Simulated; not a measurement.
# AuZn, r2SCAN: a self-consistent calculation at fixed positions

Program: an electronic-structure code (development build), plane waves with its own PAW datasets. The cell matches entry 1510322 of the Crystallography Open Database, at 1.085 times its volume per atom.

## Input

Lengths are in Å, energies in eV and positions fractional. Keys for the starting density, mixing and convergence are left out.

```yaml
crystal:
  lattice:
    - [3.233431, 0.0, 0.0]
    - [0.0, 3.233431, 0.0]
    - [0.0, 0.0, 3.233431]
  atoms:
    - { symbol: Au, position: [0.0, 0.0, 0.0] }
    - { symbol: Zn, position: [0.5, 0.5, 0.5] }
kpoints:
  mp_grid: { grid: [6, 6, 6], shift: [0.5, 0.5, 0.5] }
magnetization:
  spin_polarized: false
scf:
  occupations: { method: fermi_dirac, width: 0.0296 }
  lower_state_search: "off"
hamiltonian:
  pseudopotentials: { kind: paw }
  xc: r2scan
basis:
  ecutwfc: 500
```

## Result

- Free energy: -16489.5870 eV per cell, -8244.7935 eV per atom (its zero depends on the PAW datasets)
- Energy extrapolated to zero smearing: -16489.5856 eV per cell
- Valence electrons: 31
- k-points at the start of the run: 10
- Spin: not polarised

Electrons near each atom are the smooth valence density's integral over a sphere (radii in Å: Au 1.40, Zn 1.40). The spheres may overlap, only waves up to 11 Å⁻¹ are summed, and the values aren't ionic charges.

| Atom | Electrons |
|---|---|
| Au 1 | 17.86 |
| Zn 2 | 11.14 |

Long-wave Fourier components of the smooth valence density, as its integral over the cell times exp(-iG·r), in electrons:

| h k l | d, Å | Re | Im |
|---|---|---|---|
| 0 0 1 | 3.233 | 3.73 | 0.00 |
| 0 1 0 | 3.233 | 3.73 | 0.00 |
| 1 0 0 | 3.233 | 3.73 | 0.00 |
| 0 1 1 | 2.286 | 15.7 | 0.00 |
| 0 1 -1 | 2.286 | 15.7 | 0.00 |
| 1 0 1 | 2.286 | 15.7 | 0.00 |
| 1 0 -1 | 2.286 | 15.7 | 0.00 |
| 1 1 0 | 2.286 | 15.7 | 0.00 |
| 1 -1 0 | 2.286 | 15.7 | 0.00 |
| 1 1 1 | 1.867 | 0.18 | 0.00 |
| 1 1 -1 | 1.867 | 0.18 | 0.00 |
| 1 -1 1 | 1.867 | 0.18 | 0.00 |
| 1 -1 -1 | 1.867 | 0.18 | 0.00 |
| 0 0 2 | 1.617 | 9.91 | 0.00 |

This state isn't known to be the ground state.
